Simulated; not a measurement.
# O2Sb4Ba4Ag4, a composed functional: a self-consistent calculation at fixed positions

Program: an electronic-structure code (development build), plane waves with its own PAW datasets. The cell is a known structure type with other elements put in, then strained and with its atoms displaced. It was generated, and needn't be a real material.

## Input

Lengths are in Å, energies in eV and positions fractional. Keys for the starting density, mixing and convergence are left out.

```yaml
crystal:
  lattice:
    - [4.986136, 0.113877, 0.144912]
    - [-2.394447, 4.018248, -0.103728]
    - [0.616569, -0.153638, 19.948628]
  atoms:
    - { symbol: O, position: [0.371016, 0.684374, 0.746386] }
    - { symbol: O, position: [0.652765, 0.327977, 0.242699] }
    - { symbol: Sb, position: [0.310535, 0.674934, 0.385908] }
    - { symbol: Sb, position: [0.693951, 0.353254, 0.878664] }
    - { symbol: Sb, position: [0.315135, 0.62907, 0.109343] }
    - { symbol: Sb, position: [0.642072, 0.348124, 0.612191] }
    - { symbol: Ba, position: [0.993958, 0.939029, 0.240098] }
    - { symbol: Ba, position: [0.971456, 0.93344, 0.76064] }
    - { symbol: Ba, position: [0.956316, 0.000731, 0.003884] }
    - { symbol: Ba, position: [0.990662, 0.926043, 0.5145] }
    - { symbol: Ag, position: [0.360972, 0.692815, 0.641757] }
    - { symbol: Ag, position: [0.660637, 0.345287, 0.147896] }
    - { symbol: Ag, position: [0.375872, 0.734347, 0.846573] }
    - { symbol: Ag, position: [0.612479, 0.281393, 0.35488] }
kpoints:
  mp_grid: { grid: [4, 5, 1], shift: [0.0, 0.5, 0.5] }
magnetization:
  spin_polarized: false
scf:
  occupations: { method: fermi_dirac, width: 0.0126 }
  lower_state_search: "off"
hamiltonian:
  pseudopotentials: { kind: paw }
  xc: { exchange: { b88: 0.23, slater: 0.77 }, correlation: pbesol }
basis:
  ecutwfc: 420
```

## Result

- Free energy: -79455.6500 eV per cell, -5675.4036 eV per atom (its zero depends on the PAW datasets)
- Energy extrapolated to zero smearing: -79455.6462 eV per cell
- Valence electrons: 188
- k-points at the start of the run: 11
- Spin: not polarised

Electrons near each atom are the smooth valence density's integral over a sphere (radii in Å: O 0.95, Sb 1.40, Ba 1.40, Ag 1.40). The spheres may overlap, only waves up to 11 Å⁻¹ are summed, and the values aren't ionic charges.

| Atom | Electrons |
|---|---|
| O 1 | 5.56 |
| O 2 | 5.60 |
| Sb 3 | 13.08 |
| Sb 4 | 13.13 |
| Sb 5 | 13.11 |
| Sb 6 | 13.17 |
| Ba 7 | 7.37 |
| Ba 8 | 7.37 |
| Ba 9 | 7.32 |
| Ba 10 | 7.35 |
| Ag 11 | 18.14 |
| Ag 12 | 18.33 |
| Ag 13 | 18.25 |
| Ag 14 | 18.05 |

Long-wave Fourier components of the smooth valence density, as its integral over the cell times exp(-iG·r), in electrons:

| h k l | d, Å | Re | Im |
|---|---|---|---|
| 0 0 1 | 19.920 | -0.22 | 1.48 |
| 0 0 2 | 9.960 | -24.1 | -3.05 |
| 0 0 3 | 6.640 | -5.62 | -0.66 |
| 0 0 4 | 4.980 | -65.4 | -8.67 |
| 1 0 0 | 4.338 | -45.0 | 2.55 |
| 1 0 1 | 4.278 | 22.0 | 2.45 |
| 1 0 -1 | 4.201 | -12.1 | 8.10 |
| 1 -1 0 | 4.158 | -35.0 | -7.27 |
| 1 -1 1 | 4.120 | -24.7 | 3.60 |
| 0 1 0 | 4.071 | -28.5 | 8.58 |
| 1 0 2 | 4.042 | 14.3 | -2.79 |
| 1 -1 -1 | 4.023 | 26.7 | 4.85 |
| 0 1 -1 | 4.003 | 29.3 | -5.54 |
| 0 0 5 | 3.984 | 12.0 | -0.93 |

This state isn't known to be the ground state.
